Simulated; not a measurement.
# CuEuO2, r2SCAN +U: a self-consistent calculation at fixed positions

Program: an electronic-structure code (development build), plane waves with its own PAW datasets. The cell is a known structure type with other elements put in, then strained and with its atoms displaced. It was generated, and needn't be a real material.

## Input

Lengths are in Å, energies in eV and positions fractional. Keys for the starting density, mixing and convergence are left out.

```yaml
crystal:
  lattice:
    - [3.964926, 0.039754, 0.042812]
    - [-1.948035, 3.324031, -0.17362]
    - [0.040764, -2.490845, 5.717162]
  atoms:
    - { symbol: Cu, position: [0.948473, 0.967716, 0.986181], spin: 1.0 }
    - { symbol: Eu, position: [0.471163, 0.997725, 0.504113], spin: 7.0 }
    - { symbol: O, position: [0.082041, 0.218835, 0.323834] }
    - { symbol: O, position: [0.885598, 0.781893, 0.65409] }
kpoints:
  mp_grid: { grid: [5, 6, 3], shift: [0.5, 0.0, 0.5] }
magnetization:
  spin_polarized: true
scf:
  occupations: { method: methfessel_paxton, width: 0.0129 }
hamiltonian:
  pseudopotentials: { kind: paw }
  xc: r2scan
  hubbard:
    projectors: all-electron-ortho-atomic
    sites:
      - { species: Cu, l: d, u_eff: 3.19 }
      - { species: Eu, l: f, u_eff: 3.76 }
      - { species: O, l: p, u_eff: 4.03 }
    double_counting: amf
basis:
  ecutwfc: 500
```

## Result

- Free energy: -16554.4860 eV per cell, -4138.6215 eV per atom (its zero depends on the PAW datasets)
- Energy extrapolated to zero smearing: -16554.4860 eV per cell
- Valence electrons: 48
- k-points at the start of the run: 46
- Spin: collinear, with every site's spin moment under 0.01 μB

Electrons near each atom are the smooth valence density's integral over a sphere (radii in Å: Cu 1.40, Eu 1.40, O 0.95). The spheres may overlap, only waves up to 11 Å⁻¹ are summed, and the values aren't ionic charges.

| Atom | Electrons |
|---|---|
| Cu 1 | 18.72 |
| Eu 2 | 14.53 |
| O 3 | 5.67 |
| O 4 | 5.69 |

Long-wave Fourier components of the smooth valence density, as its integral over the cell times exp(-iG·r), in electrons:

| h k l | d, Å | Re | Im |
|---|---|---|---|
| 0 0 1 | 5.597 | -2.22 | 1.44 |
| 1 0 0 | 3.352 | 12.1 | 3.78 |
| 0 1 -1 | 3.328 | 11.9 | 0.82 |
| 1 -1 0 | 3.266 | 11.8 | 0.83 |
| 1 0 -1 | 3.214 | 25.2 | 5.60 |
| 1 -1 1 | 3.206 | 26.6 | 4.85 |
| 0 1 0 | 3.004 | 25.5 | 3.05 |
| 0 0 2 | 2.798 | 18.8 | 1.41 |
| 0 1 -2 | 2.736 | 14.6 | 2.14 |
| 1 0 1 | 2.626 | 13.4 | 5.48 |
| 1 -1 -1 | 2.548 | 13.7 | 1.74 |
| 1 -1 2 | 2.464 | -2.41 | 1.17 |
| 1 0 -2 | 2.436 | -1.54 | 0.42 |
| 0 1 1 | 2.263 | -1.78 | 3.24 |

This state isn't known to be the ground state.
